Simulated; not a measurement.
# Co2O2, PBE: a self-consistent calculation at fixed positions

Program: an electronic-structure code (development build), plane waves with its own PAW datasets. The cell is a known structure type with other elements put in, at an estimated volume. It was generated, and needn't be a real material.

## Input

Lengths are in Å, energies in eV and positions fractional. Keys for the starting density, mixing and convergence are left out.

```yaml
crystal:
  lattice:
    - [2.17987367, 2.17987367, 0.0]
    - [-2.17987367, 2.17987367, 0.0]
    - [0.0, 0.0, 4.35974733]
  atoms:
    - { symbol: Co, position: [0.0, 0.0, 0.0], spin: 3.0 }
    - { symbol: Co, position: [0.5, 0.5, 0.5], spin: 3.0 }
    - { symbol: O, position: [0.0, 0.0, 0.5] }
    - { symbol: O, position: [0.5, 0.5, 0.0] }
kpoints:
  mp_grid: { grid: [6, 6, 4], shift: [0.5, 0.5, 0.5] }
magnetization:
  spin_polarized: true
scf:
  occupations: { method: gaussian, width: 0.0257 }
hamiltonian:
  pseudopotentials: { kind: paw }
  xc: pbe
basis:
  ecutwfc: 420
```

## Result

- Free energy: -11384.0989 eV per cell, -2846.0247 eV per atom (its zero depends on the PAW datasets)
- Energy extrapolated to zero smearing: -11384.0982 eV per cell
- Valence electrons: 46
- k-points at the start of the run: 72 (the crystal's symmetry wasn't imposed)
- Spin: collinear
- Total spin moment of the cell: about 6.0 μB

Electrons near each atom are the smooth valence density's integral over a sphere (radii in Å: Co 1.39, O 0.95). The spheres may overlap, only waves up to 11 Å⁻¹ are summed, and the values aren't ionic charges. The spin moments are the program's own, from other spheres that don't overlap.

| Atom | Electrons | Spin moment, μB |
|---|---|---|
| Co 1 | 16.26 | 2.55 |
| Co 2 | 16.26 | 2.55 |
| O 3 | 5.70 | 0.33 |
| O 4 | 5.70 | 0.33 |

Long-wave Fourier components of the smooth valence density, as its integral over the cell times exp(-iG·r), in electrons:

| h k l | d, Å | Re | Im |
|---|---|---|---|
| 0 1 1 | 2.517 | 14.8 | 0.00 |
| 0 1 -1 | 2.517 | 14.8 | 0.00 |
| 1 0 1 | 2.517 | 14.9 | 0.00 |
| 1 0 -1 | 2.517 | 14.9 | 0.00 |
| 1 1 0 | 2.180 | 27.2 | 0.00 |
| 1 -1 0 | 2.180 | 27.2 | 0.00 |
| 0 0 2 | 2.180 | 27.2 | 0.00 |
| 1 1 1 | 1.950 | -0.06 | 0.00 |
| 1 1 -1 | 1.950 | 0.06 | 0.00 |
| 1 -1 1 | 1.950 | -0.06 | 0.00 |
| 1 -1 -1 | 1.950 | 0.06 | 0.00 |
| 1 0 2 | 1.780 | -0.06 | 0.00 |
| 1 0 -2 | 1.780 | 0.06 | 0.00 |
| 0 2 0 | 1.541 | 18.5 | 0.00 |

This state isn't known to be the ground state.
